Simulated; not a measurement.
# Gd2H4, PBE: a self-consistent calculation at fixed positions

Program: an electronic-structure code (development build), plane waves with its own PAW datasets. The cell is strained, with displaced atoms. It was generated, and needn't be a real material.

## Input

Lengths are in Å, energies in eV and positions fractional. Keys for the starting density, mixing and convergence are left out.

```yaml
crystal:
  lattice:
    - [-2.732841, 0.022247, 2.684191]
    - [2.726374, -0.01136, 2.677725]
    - [-0.033607, 5.413252, 0.010887]
  atoms:
    - { symbol: Gd, position: [0.997571, 0.98811, 0.974669], spin: 7.0 }
    - { symbol: Gd, position: [0.48765, 0.493143, 0.488639], spin: -7.0 }
    - { symbol: H, position: [0.027015, 0.495961, 0.256104] }
    - { symbol: H, position: [0.445518, 0.965234, 0.74315] }
    - { symbol: H, position: [0.050169, 0.562316, 0.74955] }
    - { symbol: H, position: [0.458839, 0.042557, 0.197823] }
kpoints:
  mp_grid: { grid: [5, 5, 4], shift: [0.0, 0.0, 0.5] }
magnetization:
  spin_polarized: true
scf:
  occupations: { method: fermi_dirac }
hamiltonian:
  pseudopotentials: { kind: paw }
  xc: pbe
basis:
  ecutwfc: 420
```

## Result

- Free energy: -18731.3727 eV per cell, -3121.8954 eV per atom (its zero depends on the PAW datasets)
- Energy extrapolated to zero smearing: -18731.3224 eV per cell
- Valence electrons: 40
- k-points at the start of the run: 50
- Spin: collinear
- Total spin moment of the cell: about 0.0 μB

Electrons near each atom are the smooth valence density's integral over a sphere (radii in Å: Gd 1.40, H 0.66). The spheres may overlap, only waves up to 11 Å⁻¹ are summed, and the values aren't ionic charges. The spin moments are the program's own, from other spheres that don't overlap.

| Atom | Electrons | Spin moment, μB |
|---|---|---|
| Gd 1 | 15.73 | 6.63 |
| Gd 2 | 15.67 | -6.71 |
| H 3 | 0.67 | 0.00 |
| H 4 | 0.68 | 0.00 |
| H 5 | 0.69 | 0.00 |
| H 6 | 0.67 | 0.00 |

Long-wave Fourier components of the smooth valence density, as the integral over the cell of the density times exp(-iG·r), in electrons:

| h k l | d, Å | Re | Im |
|---|---|---|---|
| 0 0 1 | 5.413 | 0.08 | 1.33 |
| 1 0 0 | 3.830 | 0.07 | -1.75 |
| 0 1 0 | 3.821 | 0.01 | 0.67 |
| 1 0 1 | 3.143 | 21.2 | 3.38 |
| 0 1 -1 | 3.130 | 22.4 | -1.39 |
| 0 1 1 | 3.113 | 20.6 | 3.71 |
| 1 0 -1 | 3.110 | 20.8 | -1.47 |
| 1 -1 0 | 2.729 | 16.5 | -0.61 |
| 0 0 2 | 2.707 | 15.8 | 3.89 |
| 1 1 0 | 2.681 | 16.3 | 2.19 |
| 1 -1 1 | 2.449 | -0.18 | -0.25 |
| 1 -1 -1 | 2.425 | -0.27 | -1.46 |
| 1 1 1 | 2.406 | -0.25 | 0.68 |
| 1 1 -1 | 2.399 | -0.18 | -1.15 |

This state isn't known to be the ground state.
